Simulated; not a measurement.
# Be2Se4, a composed functional: a self-consistent calculation at fixed positions

Program: an electronic-structure code (development build), plane waves with its own PAW datasets. The cell is a known structure type with other elements put in, at an estimated volume. It was generated, and needn't be a real material.

## Input

Lengths are in Å, energies in eV and positions fractional. Keys for the starting density, mixing and convergence are left out.

```yaml
crystal:
  lattice:
    - [1.597831, 2.767521, 0.0]
    - [-1.597831, 2.767521, 0.0]
    - [0.0, 0.0, 12.680938]
  atoms:
    - { symbol: Be, position: [0.3333, 0.3334, 0.25] }
    - { symbol: Be, position: [0.6666, 0.6667, 0.75] }
    - { symbol: Se, position: [0.3333, 0.3334, 0.625] }
    - { symbol: Se, position: [0.6666, 0.6667, 0.125] }
    - { symbol: Se, position: [0.3333, 0.3334, 0.875] }
    - { symbol: Se, position: [0.6667, 0.6667, 0.375] }
kpoints:
  mp_grid: { grid: [6, 6, 2], shift: [0.0, 0.0, 0.5] }
magnetization:
  spin_polarized: false
scf:
  occupations: { method: gaussian, width: 0.0302 }
  lower_state_search: "off"
hamiltonian:
  pseudopotentials: { kind: paw }
  xc: { exchange: r2scan, correlation: pbe }
basis:
  ecutwfc: 500
```

## Result

- Free energy: -22096.2762 eV per cell, -3682.7127 eV per atom (its zero depends on the PAW datasets)
- Energy extrapolated to zero smearing: -22096.2746 eV per cell
- Valence electrons: 68
- k-points at the start of the run: 36
- Spin: not polarised

Electrons near each atom are the smooth valence density's integral over a sphere (radii in Å: Be 1.31, Se 1.40). The spheres may overlap, only waves up to 11 Å⁻¹ are summed, and the values aren't ionic charges.

| Atom | Electrons |
|---|---|
| Be 1 | 1.81 |
| Be 2 | 1.81 |
| Se 3 | 14.91 |
| Se 4 | 14.91 |
| Se 5 | 14.91 |
| Se 6 | 14.91 |

Long-wave Fourier components of the smooth valence density, as its integral over the cell times exp(-iG·r), in electrons:

| h k l | d, Å | Re | Im |
|---|---|---|---|
| 0 0 2 | 6.340 | -2.87 | 0.00 |
| 0 0 4 | 3.170 | -43.8 | 0.00 |
| 0 1 0 | 2.768 | -21.0 | 0.01 |
| 1 0 0 | 2.768 | -21.0 | 0.00 |
| 1 1 0 | 2.768 | -21.0 | 0.00 |
| 0 1 1 | 2.704 | 24.2 | -0.01 |
| 0 1 -1 | 2.704 | -24.2 | 0.01 |
| 1 0 1 | 2.704 | 24.2 | 0.00 |
| 1 0 -1 | 2.704 | -24.2 | -0.01 |
| 1 1 1 | 2.704 | -24.2 | 0.00 |
| 1 1 -1 | 2.704 | 24.2 | -0.01 |
| 0 1 2 | 2.536 | 0.30 | 0.00 |
| 0 1 -2 | 2.536 | 0.30 | 0.00 |
| 1 0 2 | 2.536 | 0.30 | 0.01 |

This state isn't known to be the ground state.
